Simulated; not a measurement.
# WAs2, PBE: a self-consistent calculation at fixed positions

Program: an electronic-structure code (development build), plane waves with its own PAW datasets. The cell is a known structure type with other elements put in, at an estimated volume. It was generated, and needn't be a real material.

## Input

Lengths are in Å, energies in eV and positions fractional. Keys for the starting density, mixing and convergence are left out.

```yaml
crystal:
  lattice:
    - [1.798698, 3.115432, 0.0]
    - [-1.798698, 3.115432, 0.0]
    - [0.0, -2.076955, 6.804767]
  atoms:
    - { symbol: W, position: [0.0, 0.0, 0.0] }
    - { symbol: As, position: [0.177, 0.177, 0.531] }
    - { symbol: As, position: [0.823, 0.823, 0.469] }
kpoints:
  mp_grid: { grid: [6, 6, 3], shift: [0.5, 0.5, 0.0] }
magnetization:
  spin_polarized: false
scf:
  occupations: { method: fermi_dirac }
  lower_state_search: "off"
hamiltonian:
  pseudopotentials: { kind: paw }
  xc: pbe
basis:
  ecutwfc: 420
```

## Result

- Free energy: -20087.2882 eV per cell, -6695.7627 eV per atom (its zero depends on the PAW datasets)
- Energy extrapolated to zero smearing: -20087.2139 eV per cell
- Valence electrons: 44
- k-points at the start of the run: 33
- Spin: not polarised

Electrons near each atom are the smooth valence density's integral over a sphere (radii in Å: W 1.40, As 1.40). The spheres may overlap, only waves up to 11 Å⁻¹ are summed, and the values aren't ionic charges.

| Atom | Electrons |
|---|---|
| W 1 | 11.65 |
| As 2 | 14.90 |
| As 3 | 14.90 |

Long-wave Fourier components of the smooth valence density, as the integral over the cell of the density times exp(-iG·r), in electrons:

| h k l | d, Å | Re | Im |
|---|---|---|---|
| 0 0 1 | 6.805 | -14.6 | 0.00 |
| 0 0 2 | 3.402 | 28.1 | 0.00 |
| 1 0 0 | 3.080 | 16.4 | 0.00 |
| 1 1 -1 | 3.080 | 16.3 | 0.00 |
| 0 1 0 | 3.080 | 16.4 | 0.00 |
| 1 0 -1 | 2.980 | -5.12 | 0.00 |
| 1 1 0 | 2.980 | -5.09 | 0.00 |
| 0 1 -1 | 2.980 | -5.12 | 0.00 |
| 1 0 1 | 2.659 | 1.32 | 0.00 |
| 1 1 -2 | 2.659 | 1.35 | 0.00 |
| 0 1 1 | 2.659 | 1.32 | 0.00 |
| 0 1 -2 | 2.477 | 18.7 | 0.00 |
| 1 0 -2 | 2.477 | 18.7 | 0.00 |
| 1 1 1 | 2.477 | 18.7 | 0.00 |

This state isn't known to be the ground state.
